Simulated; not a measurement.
# C4Zn2N4, PBE: a self-consistent calculation at fixed positions

Program: an electronic-structure code (development build), plane waves with its own PAW datasets. The cell matches entry 4124708 of the Crystallography Open Database, at 1.002 times its volume per atom.

## Input

Lengths are in Å, energies in eV and positions fractional. Keys for the starting density, mixing and convergence are left out.

```yaml
crystal:
  lattice:
    - [5.904198, 0.0, 0.0]
    - [0.0, 5.904198, 0.0]
    - [0.0, 0.0, 5.904198]
  atoms:
    - { symbol: C, position: [0.1882, 0.1882, 0.1882] }
    - { symbol: C, position: [0.1882, 0.8118, 0.8118] }
    - { symbol: C, position: [0.8118, 0.8118, 0.1882] }
    - { symbol: C, position: [0.8118, 0.1882, 0.8118] }
    - { symbol: Zn, position: [0.0, 0.0, 0.0] }
    - { symbol: Zn, position: [0.5, 0.5, 0.5] }
    - { symbol: "N", position: [0.3007, 0.3007, 0.3007] }
    - { symbol: "N", position: [0.3007, 0.6993, 0.6993] }
    - { symbol: "N", position: [0.6993, 0.6993, 0.3007] }
    - { symbol: "N", position: [0.6993, 0.3007, 0.6993] }
kpoints:
  mp_grid: { grid: [3, 3, 3], shift: [0.5, 0.5, 0.5] }
magnetization:
  spin_polarized: false
scf:
  occupations: { method: fermi_dirac, width: 0.0124 }
  lower_state_search: "off"
hamiltonian:
  pseudopotentials: { kind: paw }
  xc: pbe
basis:
  ecutwfc: 420
```

## Result

- Free energy: -9175.5218 eV per cell, -917.5522 eV per atom (its zero depends on the PAW datasets)
- Energy extrapolated to zero smearing: -9175.5218 eV per cell
- Valence electrons: 60
- k-points at the start of the run: 4
- Spin: not polarised

Electrons near each atom are the smooth valence density's integral over a sphere (radii in Å: C 1.06, Zn 1.40, N 1.02). The spheres may overlap, only waves up to 11 Å⁻¹ are summed, and the values aren't ionic charges.

| Atom | Electrons |
|---|---|
| C 1 | 4.66 |
| C 2 | 4.66 |
| C 3 | 4.66 |
| C 4 | 4.66 |
| Zn 5 | 12.30 |
| Zn 6 | 11.46 |
| N 7 | 5.36 |
| N 8 | 5.36 |
| N 9 | 5.36 |
| N 10 | 5.36 |

Long-wave Fourier components of the smooth valence density, as its integral over the cell times exp(-iG·r), in electrons:

| h k l | d, Å | Re | Im |
|---|---|---|---|
| 0 0 1 | 5.904 | -0.36 | 0.00 |
| 0 1 0 | 5.904 | -0.36 | 0.00 |
| 1 0 0 | 5.904 | -0.36 | 0.00 |
| 0 1 1 | 4.175 | 22.7 | 0.00 |
| 0 1 -1 | 4.175 | 22.7 | 0.00 |
| 1 0 1 | 4.175 | 22.7 | 0.00 |
| 1 0 -1 | 4.175 | 22.7 | 0.00 |
| 1 1 0 | 4.175 | 22.7 | 0.00 |
| 1 -1 0 | 4.175 | 22.7 | 0.00 |
| 1 1 1 | 3.409 | 0.26 | 20.7 |
| 1 1 -1 | 3.409 | 0.26 | -20.7 |
| 1 -1 1 | 3.409 | 0.26 | -20.7 |
| 1 -1 -1 | 3.409 | 0.26 | 20.7 |
| 0 0 2 | 2.952 | -0.21 | 0.00 |

This state isn't known to be the ground state.
